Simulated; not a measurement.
# As2Hg2La2, a composed functional: a self-consistent calculation at fixed positions

Program: an electronic-structure code (development build), plane waves with its own PAW datasets. The cell is a known structure type with other elements put in, then strained and with its atoms displaced. It was generated, and needn't be a real material.

## Input

Lengths are in Å, energies in eV and positions fractional. Keys for the starting density, mixing and convergence are left out.

```yaml
crystal:
  lattice:
    - [2.214294, 3.820691, -0.016684]
    - [-2.199796, 3.812321, -0.01134]
    - [-0.01183, -0.035821, 9.790574]
  atoms:
    - { symbol: As, position: [0.297512, 0.300377, 0.266003] }
    - { symbol: As, position: [0.635492, 0.723454, 0.757062] }
    - { symbol: Hg, position: [0.324753, 0.311702, 0.758636] }
    - { symbol: Hg, position: [0.660866, 0.725764, 0.266834] }
    - { symbol: La, position: [0.994555, 0.977175, 0.993013] }
    - { symbol: La, position: [0.027132, 0.031367, 0.502586] }
kpoints:
  mp_grid: { grid: [5, 5, 2], shift: [0.5, 0.5, 0.0] }
magnetization:
  spin_polarized: false
scf:
  occupations: { method: methfessel_paxton, width: 0.04 }
  lower_state_search: "off"
hamiltonian:
  pseudopotentials: { kind: paw }
  xc:
    exchange: { pbe: { weight: 1.0, kappa: 0.553, mu: 0.2678 } }
    correlation: lyp
basis:
  ecutwfc: 420
```

## Result

- Free energy: -50024.3410 eV per cell, -8337.3902 eV per atom (its zero depends on the PAW datasets)
- Energy extrapolated to zero smearing: -50024.3410 eV per cell
- Valence electrons: 92
- k-points at the start of the run: 26
- Spin: not polarised

Electrons near each atom are the smooth valence density's integral over a sphere (radii in Å: As 1.40, Hg 1.40, La 1.40). The spheres may overlap, only waves up to 11 Å⁻¹ are summed, and the values aren't ionic charges.

| Atom | Electrons |
|---|---|
| As 1 | 14.45 |
| As 2 | 14.37 |
| Hg 3 | 18.94 |
| Hg 4 | 18.96 |
| La 5 | 8.15 |
| La 6 | 8.18 |

Long-wave Fourier components of the smooth valence density, as its integral over the cell times exp(-iG·r), in electrons:

| h k l | d, Å | Re | Im |
|---|---|---|---|
| 0 0 1 | 9.790 | -1.79 | 0.74 |
| 0 0 2 | 4.895 | -43.3 | 9.35 |
| 1 0 0 | 3.827 | -14.5 | -3.82 |
| 1 1 0 | 3.816 | -27.0 | -1.80 |
| 0 1 0 | 3.815 | -2.45 | 1.04 |
| 1 0 -1 | 3.572 | -5.03 | 3.26 |
| 1 1 -1 | 3.565 | 6.36 | -0.39 |
| 1 0 1 | 3.558 | 6.02 | -2.15 |
| 0 1 -1 | 3.557 | -5.15 | 2.41 |
| 0 1 1 | 3.553 | 5.60 | -0.19 |
| 1 1 1 | 3.547 | -3.37 | 7.03 |
| 0 0 3 | 3.264 | 3.70 | -0.02 |
| 1 0 -2 | 3.024 | 29.5 | 5.05 |
| 1 1 -2 | 3.021 | 39.5 | 4.82 |

This state isn't known to be the ground state.
